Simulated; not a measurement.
# O, PBE: a self-consistent calculation at fixed positions

Program: an electronic-structure code (development build), plane waves with its own PAW datasets. The system is an isolated atom, molecule or cluster in a periodic box.

## Input

Lengths are in Å, energies in eV and positions fractional. Keys for the starting density, mixing and convergence are left out.

```yaml
crystal:
  lattice:
    - [5.76313, 0.0, 0.0]
    - [0.0, 5.695023, 0.0]
    - [0.0, 0.0, 7.601135]
  atoms:
    - { symbol: O, position: [0.823979, 0.887229, 0.848589] }
kpoints:
  mp_grid: { grid: [1, 1, 1], shift: [0.0, 0.0, 0.0] }
magnetization:
  spin_polarized: false
scf:
  occupations: { method: fermi_dirac }
  lower_state_search: "off"
hamiltonian:
  pseudopotentials: { kind: paw }
  xc: pbe
basis:
  ecutwfc: 420
```

## Result

- Free energy: -560.3262 eV per cell, -560.3262 eV per atom (its zero depends on the PAW datasets)
- Energy extrapolated to zero smearing: -560.1352 eV per cell
- Valence electrons: 6
- k-points at the start of the run: 1
- Spin: not polarised

Electrons near each atom are the smooth valence density's integral over a sphere (radii in Å: O 0.95). The spheres may overlap, only waves up to 11 Å⁻¹ are summed, and the values aren't ionic charges.

| Atom | Electrons |
|---|---|
| O 1 | 5.00 |

Long-wave Fourier components of the smooth valence density, as its integral over the cell times exp(-iG·r), in electrons:

| h k l | d, Å | Re | Im |
|---|---|---|---|
| 0 0 1 | 7.601 | 3.28 | 4.59 |
| 1 0 0 | 5.763 | 2.42 | 4.83 |
| 0 1 0 | 5.695 | 4.09 | 3.51 |
| 1 0 1 | 4.592 | -2.38 | 4.51 |
| 1 0 -1 | 4.592 | 5.04 | 0.79 |
| 0 1 1 | 4.558 | -0.45 | 5.07 |
| 0 1 -1 | 4.558 | 4.94 | -1.22 |
| 1 1 0 | 4.051 | -1.18 | 4.74 |
| 1 -1 0 | 4.051 | 4.50 | 1.89 |
| 0 0 2 | 3.801 | -1.55 | 4.49 |
| 1 1 1 | 3.575 | -4.30 | 1.69 |
| 1 1 -1 | 3.575 | 3.00 | 3.51 |
| 1 -1 1 | 3.575 | 1.02 | 4.50 |
| 1 -1 -1 | 3.575 | 3.93 | -2.43 |

This state isn't known to be the ground state.
